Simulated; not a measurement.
# K2NaF6MoC, PBE: a self-consistent calculation at fixed positions

Program: an electronic-structure code (development build), plane waves with its own PAW datasets. The cell is a crystal's, with a point defect. It was generated, and needn't be a real material.

## Input

Lengths are in Å, energies in eV and positions fractional. Keys for the starting density, mixing and convergence are left out.

```yaml
crystal:
  lattice:
    - [0.000833, 4.254331, 4.252155]
    - [4.289073, -0.045275, 4.298263]
    - [4.251522, 4.262887, -0.007723]
  atoms:
    - { symbol: K, position: [0.252645, 0.244903, 0.250862] }
    - { symbol: K, position: [0.748072, 0.751731, 0.751135] }
    - { symbol: Na, position: [0.497639, 0.50198, 0.506272] }
    - { symbol: F, position: [0.758738, 0.235734, 0.239508] }
    - { symbol: F, position: [0.241119, 0.756985, 0.241875] }
    - { symbol: F, position: [0.237172, 0.760192, 0.761391] }
    - { symbol: F, position: [0.759581, 0.243305, 0.758985] }
    - { symbol: F, position: [0.244403, 0.240483, 0.758018] }
    - { symbol: F, position: [0.764828, 0.758114, 0.235877] }
    - { symbol: Mo, position: [7.0e-05, 0.002306, 0.996854] }
    - { symbol: C, position: [0.102355, 0.284211, 0.930224] }
kpoints:
  mp_grid: { grid: [4, 4, 4], shift: [0.0, 0.5, 0.0] }
magnetization:
  spin_polarized: false
scf:
  occupations: { method: fermi_dirac }
  lower_state_search: "off"
hamiltonian:
  pseudopotentials: { kind: paw }
  xc: pbe
basis:
  ecutwfc: 420
```

## Result

- Free energy: -14616.2906 eV per cell, -1328.7537 eV per atom (its zero depends on the PAW datasets)
- Energy extrapolated to zero smearing: -14616.2230 eV per cell
- Valence electrons: 87
- k-points at the start of the run: 32
- Spin: not polarised

Electrons near each atom are the smooth valence density's integral over a sphere (radii in Å: K 1.40, Na 1.40, F 0.96, Mo 1.40, C 1.06). The spheres may overlap, only waves up to 11 Å⁻¹ are summed, and the values aren't ionic charges.

| Atom | Electrons |
|---|---|
| K 1 | 7.90 |
| K 2 | 7.84 |
| Na 3 | 8.55 |
| F 4 | 6.75 |
| F 5 | 6.72 |
| F 6 | 6.73 |
| F 7 | 6.73 |
| F 8 | 7.41 |
| F 9 | 6.72 |
| Mo 10 | 13.32 |
| C 11 | 6.53 |

Long-wave Fourier components of the smooth valence density, as its integral over the cell times exp(-iG·r), in electrons:

| h k l | d, Å | Re | Im |
|---|---|---|---|
| 0 1 0 | 4.988 | 4.86 | -3.05 |
| 0 0 1 | 4.930 | 8.68 | 1.51 |
| 1 1 1 | 4.918 | 4.04 | -2.40 |
| 1 0 0 | 4.917 | 8.07 | -1.81 |
| 1 0 1 | 4.281 | 20.1 | -0.46 |
| 1 1 0 | 4.279 | 15.3 | -1.82 |
| 0 1 1 | 4.270 | 17.5 | -3.40 |
| 0 1 -1 | 3.045 | 12.5 | -1.60 |
| 1 -1 0 | 3.036 | 14.4 | 2.07 |
| 1 2 1 | 3.036 | 12.2 | 0.64 |
| 1 1 2 | 3.010 | 13.3 | -2.77 |
| 1 0 -1 | 3.009 | 15.4 | -1.56 |
| 2 1 1 | 3.007 | 11.7 | -0.49 |
| 1 -1 1 | 2.598 | -0.23 | 2.17 |

This state isn't known to be the ground state.
